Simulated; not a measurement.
# Ir6Hf2As8, a composed functional: a self-consistent calculation at fixed positions

Program: an electronic-structure code (development build), plane waves with its own PAW datasets. The cell is a known structure type with other elements put in, at an estimated volume. It was generated, and needn't be a real material.

## Input

Lengths are in Å, energies in eV and positions fractional. Keys for the starting density, mixing and convergence are left out.

```yaml
crystal:
  lattice:
    - [9.0111075, 0.0, 0.0]
    - [-4.50555375, 7.80384833, 0.0]
    - [0.0, 0.0, 4.16292116]
  atoms:
    - { symbol: Ir, position: [0.0734, 0.3285, 0.25] }
    - { symbol: Ir, position: [0.7449, 0.0734, 0.75] }
    - { symbol: Ir, position: [0.6715, 0.7449, 0.25] }
    - { symbol: Ir, position: [0.9266, 0.6715, 0.75] }
    - { symbol: Ir, position: [0.2551, 0.9266, 0.25] }
    - { symbol: Ir, position: [0.3285, 0.2551, 0.75] }
    - { symbol: Hf, position: [0.3333, 0.6667, 0.75] }
    - { symbol: Hf, position: [0.6666, 0.3333, 0.25] }
    - { symbol: As, position: [0.0, 0.0, 0.0] }
    - { symbol: As, position: [0.0, 0.0, 0.5] }
    - { symbol: As, position: [0.395, 0.439, 0.25] }
    - { symbol: As, position: [0.956, 0.395, 0.75] }
    - { symbol: As, position: [0.561, 0.956, 0.25] }
    - { symbol: As, position: [0.605, 0.561, 0.75] }
    - { symbol: As, position: [0.044, 0.605, 0.25] }
    - { symbol: As, position: [0.439, 0.044, 0.75] }
kpoints:
  mp_grid: { grid: [3, 3, 4], shift: [0.0, 0.0, 0.0] }
magnetization:
  spin_polarized: false
scf:
  occupations: { method: fermi_dirac }
  lower_state_search: "off"
hamiltonian:
  pseudopotentials: { kind: paw }
  xc:
    exchange: { pbe: { weight: 1.0, kappa: 1.128, mu: 0.1591 } }
    correlation: lda
basis:
  ecutwfc: 420
```

## Result

- Free energy: -141964.6412 eV per cell, -8872.7901 eV per atom (its zero depends on the PAW datasets)
- Energy extrapolated to zero smearing: -141964.3920 eV per cell
- Valence electrons: 274
- k-points at the start of the run: 15
- Spin: not polarised

Electrons near each atom are the smooth valence density's integral over a sphere (radii in Å: Ir 1.40, Hf 1.40, As 1.40). The spheres may overlap, only waves up to 11 Å⁻¹ are summed, and the values aren't ionic charges.

| Atom | Electrons |
|---|---|
| Ir 1 | 15.95 |
| Ir 2 | 15.95 |
| Ir 3 | 15.95 |
| Ir 4 | 15.95 |
| Ir 5 | 15.95 |
| Ir 6 | 15.95 |
| Hf 7 | 23.69 |
| Hf 8 | 23.69 |
| As 9 | 14.80 |
| As 10 | 14.80 |
| As 11 | 14.38 |
| As 12 | 14.38 |
| As 13 | 14.38 |
| As 14 | 14.38 |
| As 15 | 14.38 |
| As 16 | 14.38 |

Long-wave Fourier components of the smooth valence density, as its integral over the cell times exp(-iG·r), in electrons:

| h k l | d, Å | Re | Im |
|---|---|---|---|
| 0 1 0 | 7.804 | -5.08 | 0.00 |
| 1 0 0 | 7.804 | -5.09 | -0.01 |
| 1 -1 0 | 7.804 | -5.09 | -0.01 |
| 1 1 0 | 4.506 | 6.56 | 0.01 |
| 1 -2 0 | 4.506 | 6.56 | 0.01 |
| 2 -1 0 | 4.506 | 6.56 | 0.03 |
| 0 2 0 | 3.902 | 22.1 | 0.00 |
| 2 0 0 | 3.902 | 22.2 | -0.01 |
| 2 -2 0 | 3.902 | 22.2 | -0.01 |
| 0 1 1 | 3.673 | -8.78 | 0.00 |
| 0 1 -1 | 3.673 | 8.78 | 0.00 |
| 1 0 1 | 3.673 | 8.77 | 0.01 |
| 1 0 -1 | 3.673 | -8.77 | -0.01 |
| 1 -1 1 | 3.673 | -8.77 | -0.01 |

This state isn't known to be the ground state.
